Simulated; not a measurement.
# PbNi2Y, a composed functional: a self-consistent calculation at fixed positions

Program: an electronic-structure code (development build), plane waves with its own PAW datasets. The cell is a known structure type with other elements put in, then strained and with its atoms displaced. It was generated, and needn't be a real material.

## Input

Lengths are in Å, energies in eV and positions fractional. Keys for the starting density, mixing and convergence are left out.

```yaml
crystal:
  lattice:
    - [0.075439, 3.446789, 3.219853]
    - [3.409986, 0.036536, 3.258755]
    - [3.38153, 3.457236, 0.064992]
  atoms:
    - { symbol: Pb, position: [0.988211, 0.008964, 0.024966] }
    - { symbol: Ni, position: [0.256402, 0.247227, 0.244875] }
    - { symbol: Ni, position: [0.748734, 0.768752, 0.724448] }
    - { symbol: "Y", position: [0.503399, 0.552938, 0.474221] }
kpoints:
  mp_grid: { grid: [3, 3, 3], shift: [0, 0, 0] }
magnetization:
  spin_polarized: false
scf:
  occupations: { method: fermi_dirac }
hamiltonian:
  pseudopotentials: { kind: paw }
  xc: { preset: r2scan0, exx: 0.316 }
basis:
  ecutwfc: 500
```

## Result

The hybrid ran on the mesh above. Its free energy and density were then corrected to a 5×5×5 mesh, by adding the change that an r2SCAN run showed between the two meshes.

- Free energy: -27460.6896 eV per cell, -6865.1724 eV per atom (its zero depends on the PAW datasets)
- Valence electrons: 61
- k-points at the start of the run: 14
- Spin: not polarised

Electrons near each atom are the smooth valence density's integral over a sphere (radii in Å: Pb 1.40, Ni 1.38, Y 1.40). The spheres may overlap, only waves up to 11 Å⁻¹ are summed, and the values aren't ionic charges.

| Atom | Electrons |
|---|---|
| Pb 1 | 12.17 |
| Ni 2 | 17.58 |
| Ni 3 | 17.59 |
| Y 4 | 8.83 |

Long-wave Fourier components of the smooth valence density, as its integral over the cell times exp(-iG·r), in electrons:

| h k l | d, Å | Re | Im |
|---|---|---|---|
| 1 1 1 | 3.913 | 3.40 | 0.01 |
| 0 1 0 | 3.858 | 5.13 | 1.56 |
| 0 0 1 | 3.808 | 0.72 | -2.70 |
| 1 0 0 | 3.795 | 1.93 | 0.84 |
| 1 0 1 | 3.433 | -14.5 | -2.20 |
| 0 1 1 | 3.357 | -14.9 | -4.14 |
| 1 1 0 | 3.206 | -15.0 | 0.08 |
| 1 1 2 | 2.417 | 33.5 | 1.30 |
| 1 -1 0 | 2.384 | 33.2 | 2.70 |
| 1 2 1 | 2.356 | 32.6 | -3.40 |
| 2 1 1 | 2.352 | 33.0 | -0.81 |
| 0 1 -1 | 2.334 | 32.0 | -4.66 |
| 1 0 -1 | 2.283 | 31.9 | -2.10 |
| 2 1 2 | 2.071 | -0.98 | -1.13 |

This state isn't known to be the ground state.
